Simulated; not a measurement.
# Sc6RhTe2, a composed functional: a self-consistent calculation at fixed positions

Program: an electronic-structure code (development build), plane waves with its own PAW datasets. The cell matches entry 4344167 of the Crystallography Open Database, at 0.978 times its volume per atom.

## Input

Lengths are in Å, energies in eV and positions fractional. Keys for the starting density, mixing and convergence are left out.

```yaml
crystal:
  lattice:
    - [3.831056, 6.635579, 0.0]
    - [-3.831056, 6.635579, 0.0]
    - [0.0, 0.0, 3.810109]
  atoms:
    - { symbol: Sc, position: [0.242, 0.758, 0.0] }
    - { symbol: Sc, position: [0.758, 0.0, 0.0] }
    - { symbol: Sc, position: [0.0, 0.242, 0.0] }
    - { symbol: Sc, position: [0.6068, 0.3932, 0.5] }
    - { symbol: Sc, position: [0.3932, 0.0, 0.5] }
    - { symbol: Sc, position: [0.0, 0.6068, 0.5] }
    - { symbol: Rh, position: [0.0, 0.0, 0.5] }
    - { symbol: Te, position: [0.3333, 0.3334, 0.0] }
    - { symbol: Te, position: [0.6667, 0.6666, 0.0] }
kpoints:
  mp_grid: { grid: [3, 3, 5], shift: [0.0, 0.0, 0.0] }
magnetization:
  spin_polarized: false
scf:
  occupations: { method: gaussian, width: 0.2474 }
  lower_state_search: "off"
hamiltonian:
  pseudopotentials: { kind: paw }
  xc: { exchange: { pbe: 0.48, slater: 0.52 }, correlation: lda }
basis:
  ecutwfc: 420
```

## Result

- Free energy: -32959.9533 eV per cell, -3662.2170 eV per atom (its zero depends on the PAW datasets)
- Energy extrapolated to zero smearing: -32959.7799 eV per cell
- Valence electrons: 115
- k-points at the start of the run: 12
- Spin: not polarised

Electrons near each atom are the smooth valence density's integral over a sphere (radii in Å: Sc 1.40, Rh 1.40, Te 1.40). The spheres may overlap, only waves up to 11 Å⁻¹ are summed, and the values aren't ionic charges.

| Atom | Electrons |
|---|---|
| Sc 1 | 9.69 |
| Sc 2 | 9.69 |
| Sc 3 | 9.69 |
| Sc 4 | 9.56 |
| Sc 5 | 9.56 |
| Sc 6 | 9.56 |
| Rh 7 | 16.43 |
| Te 8 | 14.34 |
| Te 9 | 14.34 |

Long-wave Fourier components of the smooth valence density, as its integral over the cell times exp(-iG·r), in electrons:

| h k l | d, Å | Re | Im |
|---|---|---|---|
| 0 1 0 | 6.636 | 6.53 | 0.00 |
| 1 0 0 | 6.636 | 6.54 | 0.00 |
| 1 1 0 | 6.636 | 6.54 | 0.00 |
| 1 -1 0 | 3.831 | 18.3 | -2.43 |
| 1 2 0 | 3.831 | 18.3 | -2.43 |
| 2 1 0 | 3.831 | 18.3 | 2.43 |
| 0 0 1 | 3.810 | 9.67 | 0.00 |
| 0 2 0 | 3.318 | 4.46 | 0.00 |
| 2 0 0 | 3.318 | 4.44 | 0.00 |
| 2 2 0 | 3.318 | 4.44 | 0.00 |
| 0 1 1 | 3.304 | -10.4 | 0.00 |
| 0 1 -1 | 3.304 | -10.4 | 0.00 |
| 1 0 1 | 3.304 | -10.4 | 0.00 |
| 1 0 -1 | 3.304 | -10.4 | 0.00 |

This state isn't known to be the ground state.
